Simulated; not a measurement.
# PbTiO3, B3LYP: a self-consistent calculation at fixed positions

Program: an electronic-structure code (development build), plane waves with its own PAW datasets. The cell matches entry 2107522 of the Crystallography Open Database, at 1.019 times its volume per atom.

## Input

Lengths are in Å, energies in eV and positions fractional. Keys for the starting density, mixing and convergence are left out.

```yaml
crystal:
  lattice:
    - [3.92883092, 0.0, 0.0]
    - [0.0, 3.92883092, 0.0]
    - [0.0, 0.0, 4.16671624]
  atoms:
    - { symbol: Pb, position: [0.0, 0.0, 0.0] }
    - { symbol: Ti, position: [0.5, 0.5, 0.5368], spin: 1.0 }
    - { symbol: O, position: [0.5, 0.5, 0.11] }
    - { symbol: O, position: [0.5, 0.0, 0.609] }
    - { symbol: O, position: [0.0, 0.5, 0.609] }
kpoints:
  mp_grid: { grid: [3, 3, 3], shift: [0, 0, 0] }
magnetization:
  spin_polarized: true
scf:
  occupations: { method: cold, width: 0.0409 }
hamiltonian:
  pseudopotentials: { kind: paw }
  xc: b3lyp
basis:
  ecutwfc: 420
```

## Result

The hybrid ran on the mesh above. Its free energy and density were then corrected to a 5×5×4 mesh, by adding the change that a BLYP run showed between the two meshes.

- Free energy: -16139.3852 eV per cell, -3227.8770 eV per atom (its zero depends on the PAW datasets)
- Valence electrons: 44
- k-points at the start of the run: 6
- Spin: collinear, with every site's spin moment under 0.01 μB

Electrons near each atom are the smooth valence density's integral over a sphere (radii in Å: Pb 1.40, Ti 1.40, O 0.95). The spheres may overlap, only waves up to 11 Å⁻¹ are summed, and the values aren't ionic charges.

| Atom | Electrons |
|---|---|
| Pb 1 | 11.80 |
| Ti 2 | 11.87 |
| O 3 | 5.74 |
| O 4 | 5.75 |
| O 5 | 5.75 |

Long-wave Fourier components of the smooth valence density, as its integral over the cell times exp(-iG·r), in electrons:

| h k l | d, Å | Re | Im |
|---|---|---|---|
| 0 0 1 | 4.167 | -2.98 | 5.24 |
| 0 1 0 | 3.929 | -4.32 | 0.00 |
| 1 0 0 | 3.929 | -4.32 | 0.00 |
| 0 1 1 | 2.858 | 10.4 | 1.23 |
| 0 1 -1 | 2.858 | 10.4 | -1.23 |
| 1 0 1 | 2.858 | 10.4 | 1.23 |
| 1 0 -1 | 2.858 | 10.4 | -1.23 |
| 1 1 0 | 2.778 | 9.22 | 0.00 |
| 1 -1 0 | 2.778 | 9.22 | 0.00 |
| 1 1 1 | 2.311 | 8.44 | -5.74 |
| 1 1 -1 | 2.311 | 8.44 | 5.74 |
| 1 -1 1 | 2.311 | 8.44 | -5.74 |
| 1 -1 -1 | 2.311 | 8.44 | 5.74 |
| 0 0 2 | 2.083 | 10.9 | -11.8 |

This state isn't known to be the ground state. A hybrid can settle in a wrong state on a partly filled d or f shell, so these values are doubtful.
